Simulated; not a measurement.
# Be2, a composed functional: a self-consistent calculation at fixed positions

Program: an electronic-structure code (development build), plane waves with its own PAW datasets. The cell matches entry 9012009 of the Crystallography Open Database, at 1.028 times its volume per atom.

## Input

Lengths are in Å, energies in eV and positions fractional. Keys for the starting density, mixing and convergence are left out.

```yaml
crystal:
  lattice:
    - [2.30655247, 0.0, 0.0]
    - [-1.15327623, 1.99753216, 0.0]
    - [0.0, 0.0, 3.61684138]
  atoms:
    - { symbol: Be, position: [0.33333, 0.66667, 0.25] }
    - { symbol: Be, position: [0.66666, 0.33333, 0.75] }
kpoints:
  mp_grid: { grid: [9, 9, 5], shift: [0.0, 0.0, 0.0] }
magnetization:
  spin_polarized: false
scf:
  occupations: { method: fermi_dirac }
  lower_state_search: "off"
hamiltonian:
  pseudopotentials: { kind: paw }
  xc: { exchange: { pbe: 0.72, slater: 0.28 }, correlation: pbe }
basis:
  ecutwfc: 420
```

## Result

- Free energy: -181.2963 eV per cell, -90.6482 eV per atom (its zero depends on the PAW datasets)
- Energy extrapolated to zero smearing: -181.2942 eV per cell
- Valence electrons: 4
- k-points at the start of the run: 36
- Spin: not polarised

Electrons near each atom are the smooth valence density's integral over a sphere (radii in Å: Be 1.31). The spheres may overlap, only waves up to 11 Å⁻¹ are summed, and the values aren't ionic charges.

| Atom | Electrons |
|---|---|
| Be 1 | 2.27 |
| Be 2 | 2.27 |

Long-wave Fourier components of the smooth valence density, as its integral over the cell times exp(-iG·r), in electrons:

| h k l | d, Å | Re | Im |
|---|---|---|---|
| 0 1 0 | 1.998 | -0.08 | 0.00 |
| 1 0 0 | 1.998 | -0.08 | 0.00 |
| 1 -1 0 | 1.998 | -0.08 | 0.00 |
| 0 0 2 | 1.808 | 0.06 | 0.00 |
| 0 1 1 | 1.749 | -0.08 | 0.00 |
| 0 1 -1 | 1.749 | 0.08 | 0.00 |
| 1 0 1 | 1.749 | 0.08 | 0.00 |
| 1 0 -1 | 1.749 | -0.08 | 0.00 |
| 1 -1 1 | 1.749 | -0.08 | 0.00 |
| 1 -1 -1 | 1.749 | 0.08 | 0.00 |
| 0 1 2 | 1.341 | -0.04 | 0.00 |
| 0 1 -2 | 1.341 | -0.04 | 0.00 |
| 1 0 2 | 1.341 | -0.04 | 0.00 |
| 1 0 -2 | 1.341 | -0.04 | 0.00 |

This state isn't known to be the ground state.
